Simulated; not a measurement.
# LuS, r2SCAN0: a self-consistent calculation at fixed positions

Program: an electronic-structure code (development build), plane waves with its own PAW datasets. The cell is a known structure type with other elements put in, at an estimated volume. It was generated, and needn't be a real material.

## Input

Lengths are in Å, energies in eV and positions fractional. Keys for the starting density, mixing and convergence are left out.

```yaml
crystal:
  lattice:
    - [0.0, 2.666852, 2.666852]
    - [2.666852, 0.0, 2.666852]
    - [2.666852, 2.666852, 0.0]
  atoms:
    - { symbol: Lu, position: [0.0, 0.0, 0.0] }
    - { symbol: S, position: [0.5, 0.5, 0.5] }
kpoints:
  mp_grid: { grid: [4, 4, 4], shift: [0, 0, 0] }
magnetization:
  spin_polarized: false
scf:
  occupations: { method: gaussian, width: 0.0452 }
hamiltonian:
  pseudopotentials: { kind: paw }
  xc: r2scan0
basis:
  ecutwfc: 500
```

## Result

The hybrid ran on the mesh above. Its free energy and density were then corrected to a 6×6×6 mesh, by adding the change that an r2SCAN run showed between the two meshes.

- Free energy: -15648.8057 eV per cell, -7824.4028 eV per atom (its zero depends on the PAW datasets)
- Valence electrons: 31
- k-points at the start of the run: 8
- Spin: not polarised

Electrons near each atom are the smooth valence density's integral over a sphere (radii in Å: Lu 1.40, S 1.32). The spheres may overlap, only waves up to 11 Å⁻¹ are summed, and the values aren't ionic charges.

| Atom | Electrons |
|---|---|
| Lu 1 | 23.02 |
| S 2 | 5.66 |

Long-wave Fourier components of the smooth valence density, as its integral over the cell times exp(-iG·r), in electrons:

| h k l | d, Å | Re | Im |
|---|---|---|---|
| 0 0 1 | 3.079 | 14.7 | 0.00 |
| 0 1 0 | 3.079 | 14.7 | 0.00 |
| 1 0 0 | 3.079 | 14.7 | 0.00 |
| 1 1 1 | 3.079 | 14.7 | 0.00 |
| 0 1 1 | 2.667 | 18.1 | 0.00 |
| 1 0 1 | 2.667 | 18.1 | 0.00 |
| 1 1 0 | 2.667 | 18.1 | 0.00 |
| 0 1 -1 | 1.886 | 12.4 | 0.00 |
| 1 0 -1 | 1.886 | 12.4 | 0.00 |
| 1 1 2 | 1.886 | 12.4 | 0.00 |
| 1 2 1 | 1.886 | 12.4 | 0.00 |
| 1 -1 0 | 1.886 | 12.4 | 0.00 |
| 2 1 1 | 1.886 | 12.4 | 0.00 |
| 0 1 2 | 1.608 | 9.53 | 0.00 |

This state isn't known to be the ground state.
